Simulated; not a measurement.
# Hg4Cl4, r2SCAN: a self-consistent calculation at fixed positions

Program: an electronic-structure code (development build), plane waves with its own PAW datasets. The cell is disordered. It was generated, and needn't be a real material.

## Input

Lengths are in Å, energies in eV and positions fractional. Keys for the starting density, mixing and convergence are left out.

```yaml
crystal:
  lattice:
    - [5.108352, 0.154173, -0.611574]
    - [-0.095892, 6.468109, 1.33182]
    - [-0.226455, -0.923077, 6.858148]
  atoms:
    - { symbol: Hg, position: [0.030325, 0.862197, 0.067788] }
    - { symbol: Hg, position: [0.398286, 0.48739, 0.959083] }
    - { symbol: Hg, position: [0.469749, 0.139011, 0.334873] }
    - { symbol: Hg, position: [0.030016, 0.118613, 0.636814] }
    - { symbol: Cl, position: [0.934451, 0.315714, 0.148998] }
    - { symbol: Cl, position: [0.544726, 0.887651, 0.743175] }
    - { symbol: Cl, position: [0.851446, 0.539443, 0.718046] }
    - { symbol: Cl, position: [0.635595, 0.691602, 0.332856] }
kpoints:
  mp_grid: { grid: [4, 3, 3], shift: [0.5, 0.5, 0.0] }
magnetization:
  spin_polarized: false
scf:
  occupations: { method: cold, width: 0.1134 }
  lower_state_search: "off"
hamiltonian:
  pseudopotentials: { kind: paw }
  xc: r2scan
basis:
  ecutwfc: 500
```

## Result

- Free energy: -59646.0172 eV per cell, -7455.7522 eV per atom (its zero depends on the PAW datasets)
- Energy extrapolated to zero smearing: -59646.0182 eV per cell
- Valence electrons: 108
- k-points at the start of the run: 18
- Spin: not polarised

Electrons near each atom are the smooth valence density's integral over a sphere (radii in Å: Hg 1.40, Cl 1.28). The spheres may overlap, only waves up to 11 Å⁻¹ are summed, and the values aren't ionic charges.

| Atom | Electrons |
|---|---|
| Hg 1 | 18.37 |
| Hg 2 | 18.27 |
| Hg 3 | 18.36 |
| Hg 4 | 18.36 |
| Cl 5 | 6.10 |
| Cl 6 | 6.10 |
| Cl 7 | 6.07 |
| Cl 8 | 6.08 |

Long-wave Fourier components of the smooth valence density, as the integral over the cell of the density times exp(-iG·r), in electrons:

| h k l | d, Å | Re | Im |
|---|---|---|---|
| 0 0 1 | 6.825 | 11.9 | -2.90 |
| 0 1 0 | 6.588 | 12.5 | -7.98 |
| 1 0 0 | 5.086 | 2.46 | -6.97 |
| 0 1 1 | 4.913 | -20.1 | 11.9 |
| 0 1 -1 | 4.584 | -17.1 | 23.4 |
| 1 0 -1 | 4.417 | 3.36 | -22.6 |
| 1 1 0 | 4.029 | 10.1 | 2.63 |
| 1 -1 0 | 4.022 | 22.1 | -5.89 |
| 1 0 1 | 3.807 | 3.68 | 2.78 |
| 1 -1 -1 | 3.744 | 30.1 | -11.3 |
| 1 1 -1 | 3.597 | 7.10 | 11.4 |
| 0 0 2 | 3.412 | 1.18 | -7.45 |
| 1 1 1 | 3.355 | 36.0 | 27.4 |
| 0 2 0 | 3.294 | 8.31 | -8.94 |

This state isn't known to be the ground state.
